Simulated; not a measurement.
# CsH, r2SCAN: a self-consistent calculation at fixed positions

Program: an electronic-structure code (development build), plane waves with its own PAW datasets. The cell matches entry 9008622 of the Crystallography Open Database, at 0.984 times its volume per atom.

## Input

Lengths are in Å, energies in eV and positions fractional. Keys for the starting density, mixing and convergence are left out.

```yaml
crystal:
  lattice:
    - [0.0, 3.17060758, 3.17060758]
    - [3.17060758, 0.0, 3.17060758]
    - [3.17060758, 3.17060758, 0.0]
  atoms:
    - { symbol: Cs, position: [0.0, 0.0, 0.0] }
    - { symbol: H, position: [0.5, 0.5, 0.5] }
kpoints:
  mp_grid: { grid: [5, 5, 5], shift: [0.0, 0.0, 0.0] }
magnetization:
  spin_polarized: false
scf:
  occupations: { method: fermi_dirac, width: 0.014 }
  lower_state_search: "off"
hamiltonian:
  pseudopotentials: { kind: paw }
  xc: r2scan
basis:
  ecutwfc: 500
```

## Result

- Free energy: -5702.3902 eV per cell, -2851.1951 eV per atom (its zero depends on the PAW datasets)
- Energy extrapolated to zero smearing: -5702.3902 eV per cell
- Valence electrons: 10
- k-points at the start of the run: 10
- Spin: not polarised

Electrons near each atom are the smooth valence density's integral over a sphere (radii in Å: Cs 1.40, H 0.66). The spheres may overlap, only waves up to 11 Å⁻¹ are summed, and the values aren't ionic charges.

| Atom | Electrons |
|---|---|
| Cs 1 | 6.68 |
| H 2 | 0.60 |

Long-wave Fourier components of the smooth valence density, as its integral over the cell times exp(-iG·r), in electrons:

| h k l | d, Å | Re | Im |
|---|---|---|---|
| 0 1 0 | 3.661 | 3.16 | 0.00 |
| 1 0 0 | 3.661 | 3.16 | 0.00 |
| 1 1 1 | 3.661 | 3.16 | 0.00 |
| 0 0 1 | 3.661 | 3.16 | 0.00 |
| 0 1 1 | 3.171 | 4.28 | 0.00 |
| 1 0 1 | 3.171 | 4.28 | 0.00 |
| 1 1 0 | 3.171 | 4.28 | 0.00 |
| 1 1 2 | 2.242 | 1.75 | 0.00 |
| 1 2 1 | 2.242 | 1.75 | 0.00 |
| 1 -1 0 | 2.242 | 1.75 | 0.00 |
| 2 1 1 | 2.242 | 1.75 | 0.00 |
| 0 1 -1 | 2.242 | 1.75 | 0.00 |
| 1 0 -1 | 2.242 | 1.75 | 0.00 |
| 0 2 0 | 1.831 | 0.56 | 0.00 |

This state isn't known to be the ground state.
